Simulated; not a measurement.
# IrPd3, PBE: a self-consistent calculation at fixed positions

Program: an electronic-structure code (development build), plane waves with its own PAW datasets. The cell is a known structure type with other elements put in, then strained and with its atoms displaced. It was generated, and needn't be a real material.

## Input

Lengths are in Å, energies in eV and positions fractional. Keys for the starting density, mixing and convergence are left out.

```yaml
crystal:
  lattice:
    - [3.987686, -0.067377, -0.006037]
    - [-0.067377, 4.03833, -0.078561]
    - [-0.006037, -0.078561, 4.14215]
  atoms:
    - { symbol: Ir, position: [0.051534, 1.2e-05, 0.966764] }
    - { symbol: Pd, position: [0.011252, 0.435247, 0.50969] }
    - { symbol: Pd, position: [0.465018, 0.011728, 0.426199] }
    - { symbol: Pd, position: [0.521605, 0.510473, 0.021382] }
kpoints:
  mp_grid: { grid: [5, 5, 4], shift: [0.5, 0.0, 0.0] }
magnetization:
  spin_polarized: false
scf:
  occupations: { method: fermi_dirac }
  lower_state_search: "off"
hamiltonian:
  pseudopotentials: { kind: paw }
  xc: pbe
basis:
  ecutwfc: 420
```

## Result

- Free energy: -32852.2667 eV per cell, -8213.0667 eV per atom (its zero depends on the PAW datasets)
- Energy extrapolated to zero smearing: -32852.1415 eV per cell
- Valence electrons: 71
- k-points at the start of the run: 51
- Spin: not polarised

Electrons near each atom are the smooth valence density's integral over a sphere (radii in Å: Ir 1.40, Pd 1.40). The spheres may overlap, only waves up to 11 Å⁻¹ are summed, and the values aren't ionic charges.

| Atom | Electrons |
|---|---|
| Ir 1 | 15.74 |
| Pd 2 | 17.26 |
| Pd 3 | 17.35 |
| Pd 4 | 17.25 |

Long-wave Fourier components of the smooth valence density, as its integral over the cell times exp(-iG·r), in electrons:

| h k l | d, Å | Re | Im |
|---|---|---|---|
| 0 0 1 | 4.140 | -0.38 | -4.74 |
| 0 1 0 | 4.034 | -0.42 | -5.65 |
| 1 0 0 | 3.986 | -1.76 | -6.07 |
| 0 1 -1 | 2.946 | -1.51 | 8.24 |
| 1 -1 0 | 2.884 | -0.50 | -1.89 |
| 1 0 -1 | 2.877 | -3.40 | -7.40 |
| 1 0 1 | 2.866 | -3.82 | 10.4 |
| 0 1 1 | 2.835 | -1.55 | 3.67 |
| 1 1 0 | 2.789 | -1.71 | -10.3 |
| 1 -1 1 | 2.394 | 31.5 | -1.14 |
| 1 1 -1 | 2.345 | 32.5 | -3.65 |
| 1 -1 -1 | 2.340 | 32.6 | -8.34 |
| 1 1 1 | 2.282 | 31.1 | 3.73 |
| 0 0 2 | 2.070 | 25.4 | 5.68 |

This state isn't known to be the ground state.
